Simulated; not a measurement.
# Li2Br4Cs2, r2SCAN with spin-orbit coupling: a self-consistent calculation at fixed positions

Program: an electronic-structure code (development build), plane waves with its own PAW datasets. The cell is a known structure type with other elements put in, then strained and with its atoms displaced. It was generated, and needn't be a real material.

## Input

Lengths are in Å, energies in eV and positions fractional. Keys for the starting density, mixing and convergence are left out.

```yaml
crystal:
  lattice:
    - [-0.00686, 4.390408, -0.010575]
    - [7.72041, -2.207088, -0.052286]
    - [0.05829, 0.018547, -7.83995]
  atoms:
    - { symbol: Li, position: [0.087531, 0.194423, 0.263704] }
    - { symbol: Li, position: [0.898792, 0.789849, 0.760648] }
    - { symbol: Br, position: [0.030396, 0.961019, 0.024957] }
    - { symbol: Br, position: [0.995703, 0.997274, 0.480358] }
    - { symbol: Br, position: [0.279021, 0.613768, 0.738956] }
    - { symbol: Br, position: [0.679463, 0.369362, 0.223712] }
    - { symbol: Cs, position: [0.634588, 0.262285, 0.779022] }
    - { symbol: Cs, position: [0.401843, 0.742192, 0.230932] }
kpoints:
  mp_grid: { grid: [4, 3, 3], shift: [0.0, 0.5, 0.5] }
magnetization:
  noncollinear: true
  spin_orbit: true
scf:
  occupations: { method: cold, width: 0.0556 }
hamiltonian:
  pseudopotentials: { kind: paw_fr }
  xc: r2scan
basis:
  ecutwfc: 500
```

## Result

- Free energy: -22928.7779 eV per cell, -2866.0972 eV per atom (its zero depends on the PAW datasets)
- Energy extrapolated to zero smearing: -22928.7779 eV per cell
- Valence electrons: 52
- k-points at the start of the run: 19
- Spin: spinor wavefunctions, with every site's spin moment under 0.01 μB

Electrons near each atom are the smooth valence density's integral over a sphere (radii in Å: Li 1.40, Br 1.40, Cs 1.40). The spheres may overlap, only waves up to 11 Å⁻¹ are summed, and the values aren't ionic charges.

| Atom | Electrons |
|---|---|
| Li 1 | 2.83 |
| Li 2 | 2.64 |
| Br 3 | 6.20 |
| Br 4 | 6.17 |
| Br 5 | 6.14 |
| Br 6 | 6.13 |
| Cs 7 | 6.69 |
| Cs 8 | 6.72 |

Long-wave Fourier components of the smooth valence density, as its integral over the cell times exp(-iG·r), in electrons:

| h k l | d, Å | Re | Im |
|---|---|---|---|
| 0 0 1 | 7.839 | 2.72 | -1.81 |
| 0 1 0 | 7.716 | 3.97 | 1.26 |
| 0 1 1 | 5.541 | -0.36 | -2.07 |
| 0 1 -1 | 5.459 | -1.00 | 2.63 |
| 1 -1 0 | 4.226 | 1.87 | -1.62 |
| 1 0 0 | 4.219 | 2.47 | -0.15 |
| 0 0 2 | 3.920 | -12.8 | -1.05 |
| 0 2 0 | 3.858 | -3.95 | 2.03 |
| 1 0 1 | 3.729 | -1.63 | 0.94 |
| 1 -1 1 | 3.721 | 0.33 | -5.23 |
| 1 -1 -1 | 3.719 | -3.00 | -0.60 |
| 1 0 -1 | 3.702 | -0.94 | 0.01 |
| 0 1 2 | 3.516 | 13.8 | 2.02 |
| 0 2 1 | 3.482 | 2.76 | 2.42 |

This state isn't known to be the ground state.
